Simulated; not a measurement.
# Fe2Si, PBEsol: a self-consistent calculation at fixed positions

Program: an electronic-structure code (development build), plane waves with its own PAW datasets. The cell is a known structure type with other elements put in, at an estimated volume, with no exact symmetry. It was generated, and needn't be a real material.

## Input

Lengths are in Å, energies in eV and positions fractional. Keys for the starting density, mixing and convergence are left out.

```yaml
crystal:
  lattice:
    - [2.59775155, -0.05904811, -0.0004597]
    - [-1.29792747, 2.3202895, -0.02814106]
    - [0.41864884, -0.05163621, 6.31350006]
  atoms:
    - { symbol: Fe, position: [0.99228775, 0.987132839, 0.009478637], spin: 2.81, spin_axis: [-0.47385, 0.09595, -0.87536] }
    - { symbol: Fe, position: [0.337781213, 0.630818323, 0.352414667], spin: 2.81, spin_axis: [-0.7659, -0.60316, -0.22271] }
    - { symbol: Si, position: [0.697883609, 0.350594792, 0.664786019] }
kpoints:
  mp_grid: { grid: [8, 8, 3], shift: [0.0, 0.0, 0.0] }
magnetization:
  noncollinear: true
  spin_orbit: false
scf:
  occupations: { method: fermi_dirac, width: 0.0757 }
hamiltonian:
  pseudopotentials: { kind: paw }
  xc: pbesol
basis:
  ecutwfc: 420
```

## Result

The moments were held by a constraint that the input above leaves out: spin_locking {"lock_directions": true}.

- Free energy: -9519.1006 eV per cell, -3173.0335 eV per atom (its zero depends on the PAW datasets)
- Energy extrapolated to zero smearing: -9519.0707 eV per cell
- Valence electrons: 36
- k-points at the start of the run: 98
- Spin: spinor wavefunctions
- Total spin moment of the cell: about (-2.6, -1.0, -2.4) μB

Electrons near each atom are the smooth valence density's integral over a sphere (radii in Å: Fe 1.40, Si 1.40). The spheres may overlap, only waves up to 11 Å⁻¹ are summed, and the values aren't ionic charges. The spin moments are the program's own, under a smooth weight round each atom that overlaps its neighbours', so an atom can show some of a neighbour's spin and they needn't add up to the total.

| Atom | Electrons | Spin moment (x, y, z), μB |
|---|---|---|
| Fe 1 | 15.72 | -1.06, 0.21, -1.96 |
| Fe 2 | 15.90 | -1.53, -1.20, -0.45 |
| Si 3 | 3.70 | 0.03, 0.01, 0.03 |

Long-wave Fourier components of the smooth valence density, as its integral over the cell times exp(-iG·r), in electrons:

| h k l | d, Å | Re | Im |
|---|---|---|---|
| 0 0 1 | 6.313 | 4.32 | -10.1 |
| 0 0 2 | 3.156 | 7.83 | 8.85 |
| 0 1 0 | 2.290 | 2.78 | 7.44 |
| 1 -1 0 | 2.276 | 6.70 | 8.52 |
| 1 0 0 | 2.236 | 4.32 | -7.21 |
| 1 -1 1 | 2.189 | 17.7 | -4.16 |
| 0 1 -1 | 2.166 | 7.27 | -7.44 |
| 1 0 1 | 2.140 | 5.54 | 8.08 |
| 0 1 1 | 2.140 | 17.9 | 1.10 |
| 0 0 3 | 2.104 | 16.9 | -4.63 |
| 1 -1 -1 | 2.097 | 3.38 | -6.60 |
| 1 0 -1 | 2.077 | 17.3 | 1.71 |
| 1 -1 2 | 1.908 | 1.11 | -5.40 |
| 0 1 -2 | 1.871 | 14.5 | 5.05 |
